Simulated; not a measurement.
# H2Li2Si, PBE: a self-consistent calculation at fixed positions

Program: an electronic-structure code (development build), plane waves with its own PAW datasets. The cell is a crystal's, with a point defect. It was generated, and needn't be a real material.

## Input

Lengths are in Å, energies in eV and positions fractional. Keys for the starting density, mixing and convergence are left out.

```yaml
crystal:
  lattice:
    - [1.57175, 2.772235, 0.060762]
    - [-1.638496, 2.810771, 0.00539]
    - [0.090842, 0.062659, 5.141428]
  atoms:
    - { symbol: H, position: [0.347353, 0.36539, 0.588367] }
    - { symbol: Li, position: [0.687437, 0.670326, 0.388376] }
    - { symbol: Li, position: [0.305388, 0.30075, 0.234379] }
    - { symbol: H, position: [0.704788, 0.656323, 0.791793] }
    - { symbol: Si, position: [0.991688, 0.024104, 0.998213] }
kpoints:
  mp_grid: { grid: [6, 6, 4], shift: [0.0, 0.0, 0.5] }
magnetization:
  spin_polarized: false
scf:
  occupations: { method: fermi_dirac }
  lower_state_search: "off"
hamiltonian:
  pseudopotentials: { kind: paw }
  xc: pbe
basis:
  ecutwfc: 420
```

## Result

- Free energy: -1073.0900 eV per cell, -214.6180 eV per atom (its zero depends on the PAW datasets)
- Energy extrapolated to zero smearing: -1073.0624 eV per cell
- Valence electrons: 12
- k-points at the start of the run: 72
- Spin: not polarised

Electrons near each atom are the smooth valence density's integral over a sphere (radii in Å: H 0.66, Li 1.40, Si 1.40). The spheres may overlap, only waves up to 11 Å⁻¹ are summed, and the values aren't ionic charges.

| Atom | Electrons |
|---|---|
| H 1 | 0.59 |
| Li 2 | 3.06 |
| Li 3 | 3.78 |
| H 4 | 0.54 |
| Si 5 | 3.16 |

Long-wave Fourier components of the smooth valence density, as its integral over the cell times exp(-iG·r), in electrons:

| h k l | d, Å | Re | Im |
|---|---|---|---|
| 0 0 1 | 5.138 | 0.40 | -2.69 |
| 0 1 0 | 2.811 | -1.40 | -0.35 |
| 1 1 0 | 2.790 | -2.25 | -0.12 |
| 1 0 0 | 2.752 | -1.07 | 0.00 |
| 0 0 2 | 2.569 | -0.98 | 0.93 |
| 0 1 -1 | 2.486 | 2.14 | -1.36 |
| 1 1 1 | 2.478 | 1.41 | 1.89 |
| 1 0 1 | 2.470 | 0.33 | -0.09 |
| 0 1 1 | 2.447 | 0.40 | -0.30 |
| 1 1 -1 | 2.427 | 0.76 | -1.11 |
| 1 0 -1 | 2.384 | 1.82 | -1.32 |
| 1 0 2 | 1.919 | -1.75 | 0.67 |
| 0 1 -2 | 1.914 | 2.24 | 1.68 |
| 1 1 2 | 1.914 | 2.75 | -1.39 |

This state isn't known to be the ground state.
